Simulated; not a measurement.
# K4S6Pb4, r2SCAN: a self-consistent calculation at fixed positions

Program: an electronic-structure code (development build), plane waves with its own PAW datasets. The cell is a known structure type with other elements put in, at an estimated volume. It was generated, and needn't be a real material.

## Input

Lengths are in Å, energies in eV and positions fractional. Keys for the starting density, mixing and convergence are left out.

```yaml
crystal:
  lattice:
    - [-4.500045, 4.500045, 4.500045]
    - [4.500045, -4.500045, 4.500045]
    - [4.500045, 4.500045, -4.500045]
  atoms:
    - { symbol: K, position: [0.0464, 0.0464, 0.0464] }
    - { symbol: K, position: [0.5, 0.0, 0.4536] }
    - { symbol: K, position: [0.4536, 0.5, 0.0] }
    - { symbol: K, position: [0.0, 0.4536, 0.5] }
    - { symbol: S, position: [0.25, 0.5387, 0.2887] }
    - { symbol: S, position: [0.75, 0.9613, 0.2113] }
    - { symbol: S, position: [0.2887, 0.25, 0.5387] }
    - { symbol: S, position: [0.2113, 0.75, 0.9613] }
    - { symbol: S, position: [0.5387, 0.2887, 0.25] }
    - { symbol: S, position: [0.9613, 0.2113, 0.75] }
    - { symbol: Pb, position: [0.5124, 0.5124, 0.5124] }
    - { symbol: Pb, position: [0.5, 0.0, 0.9876] }
    - { symbol: Pb, position: [0.9876, 0.5, 0.0] }
    - { symbol: Pb, position: [0.0, 0.9876, 0.5] }
kpoints:
  mp_grid: { grid: [3, 3, 3], shift: [0.0, 0.0, 0.0] }
magnetization:
  spin_polarized: false
scf:
  occupations: { method: fermi_dirac }
  lower_state_search: "off"
hamiltonian:
  pseudopotentials: { kind: paw }
  xc: r2scan
basis:
  ecutwfc: 500
```

## Result

- Free energy: -59293.9838 eV per cell, -4235.2846 eV per atom (its zero depends on the PAW datasets)
- Energy extrapolated to zero smearing: -59293.9836 eV per cell
- Valence electrons: 128
- k-points at the start of the run: 4
- Spin: not polarised

Electrons near each atom are the smooth valence density's integral over a sphere (radii in Å: K 1.40, S 1.32, Pb 1.40). The spheres may overlap, only waves up to 11 Å⁻¹ are summed, and the values aren't ionic charges.

| Atom | Electrons |
|---|---|
| K 1 | 7.90 |
| K 2 | 7.90 |
| K 3 | 7.90 |
| K 4 | 7.90 |
| S 5 | 5.70 |
| S 6 | 5.70 |
| S 7 | 5.70 |
| S 8 | 5.70 |
| S 9 | 5.70 |
| S 10 | 5.70 |
| Pb 11 | 12.40 |
| Pb 12 | 12.40 |
| Pb 13 | 12.40 |
| Pb 14 | 12.40 |

Long-wave Fourier components of the smooth valence density, as its integral over the cell times exp(-iG·r), in electrons:

| h k l | d, Å | Re | Im |
|---|---|---|---|
| 0 0 1 | 6.364 | 0.00 | -9.96 |
| 0 1 0 | 6.364 | 0.00 | -9.96 |
| 0 1 -1 | 6.364 | 0.00 | 9.96 |
| 1 0 0 | 6.364 | 0.00 | -9.96 |
| 1 0 -1 | 6.364 | 0.00 | -9.96 |
| 1 -1 0 | 6.364 | 0.00 | 9.96 |
| 1 1 -1 | 4.500 | -22.7 | 0.00 |
| 1 -1 1 | 4.500 | -22.7 | 0.00 |
| 1 -1 -1 | 4.500 | -22.7 | 0.00 |
| 0 1 1 | 3.674 | 2.15 | 4.01 |
| 0 1 -2 | 3.674 | 2.15 | 4.01 |
| 0 2 -1 | 3.674 | -2.15 | 4.01 |
| 1 0 1 | 3.674 | 2.15 | 4.01 |
| 1 0 -2 | 3.674 | -2.15 | -4.01 |

This state isn't known to be the ground state.
